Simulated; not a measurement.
# PtPd4, r2SCAN: a self-consistent calculation at fixed positions

Program: an electronic-structure code (development build), plane waves with its own PAW datasets. The cell is a known structure type with other elements put in, then strained and with its atoms displaced. It was generated, and needn't be a real material.

## Input

Lengths are in Å, energies in eV and positions fractional. Keys for the starting density, mixing and convergence are left out.

```yaml
crystal:
  lattice:
    - [-2.617466, 2.721048, 2.697256]
    - [2.587624, -2.629631, 2.575995]
    - [2.648722, 2.660887, -2.605838]
  atoms:
    - { symbol: Pt, position: [0.989695, 0.002257, 0.00276] }
    - { symbol: Pd, position: [0.50638, 0.511277, 0.503873] }
    - { symbol: Pd, position: [0.524128, 0.013902, 0.000166] }
    - { symbol: Pd, position: [0.016313, 0.003607, 0.4799] }
    - { symbol: Pd, position: [0.010673, 0.503666, 0.997998] }
kpoints:
  mp_grid: { grid: [5, 5, 5], shift: [0.0, 0.5, 0.0] }
magnetization:
  spin_polarized: false
scf:
  occupations: { method: cold, width: 0.1162 }
  lower_state_search: "off"
hamiltonian:
  pseudopotentials: { kind: paw }
  xc: r2scan
basis:
  ecutwfc: 500
```

## Result

- Free energy: -40472.0275 eV per cell, -8094.4055 eV per atom (its zero depends on the PAW datasets)
- Energy extrapolated to zero smearing: -40472.0293 eV per cell
- Valence electrons: 90
- k-points at the start of the run: 63
- Spin: not polarised

Electrons near each atom are the smooth valence density's integral over a sphere (radii in Å: Pt 1.40, Pd 1.40). The spheres may overlap, only waves up to 11 Å⁻¹ are summed, and the values aren't ionic charges.

| Atom | Electrons |
|---|---|
| Pt 1 | 18.70 |
| Pd 2 | 17.85 |
| Pd 3 | 17.92 |
| Pd 4 | 18.01 |
| Pd 5 | 18.01 |

Long-wave Fourier components of the smooth valence density, as its integral over the cell times exp(-iG·r), in electrons:

| h k l | d, Å | Re | Im |
|---|---|---|---|
| 1 0 0 | 3.831 | 13.0 | 1.14 |
| 0 0 1 | 3.775 | 13.0 | -1.44 |
| 1 0 -1 | 3.736 | 13.2 | 4.85 |
| 1 -1 0 | 3.729 | 12.7 | 1.81 |
| 0 1 -1 | 3.702 | 12.8 | 0.73 |
| 0 1 0 | 3.693 | 12.7 | -0.39 |
| 1 -1 1 | 2.690 | -32.6 | 1.07 |
| 1 1 -1 | 2.635 | -31.4 | 7.66 |
| 1 -1 -1 | 2.618 | -31.6 | 3.71 |
| 1 0 1 | 2.209 | 7.60 | 0.43 |
| 2 -1 0 | 2.199 | 7.13 | -1.29 |
| 2 0 -1 | 2.186 | 7.33 | 0.57 |
| 1 1 0 | 2.177 | 7.52 | 1.17 |
| 0 1 -2 | 2.167 | 6.98 | -2.29 |

This state isn't known to be the ground state.
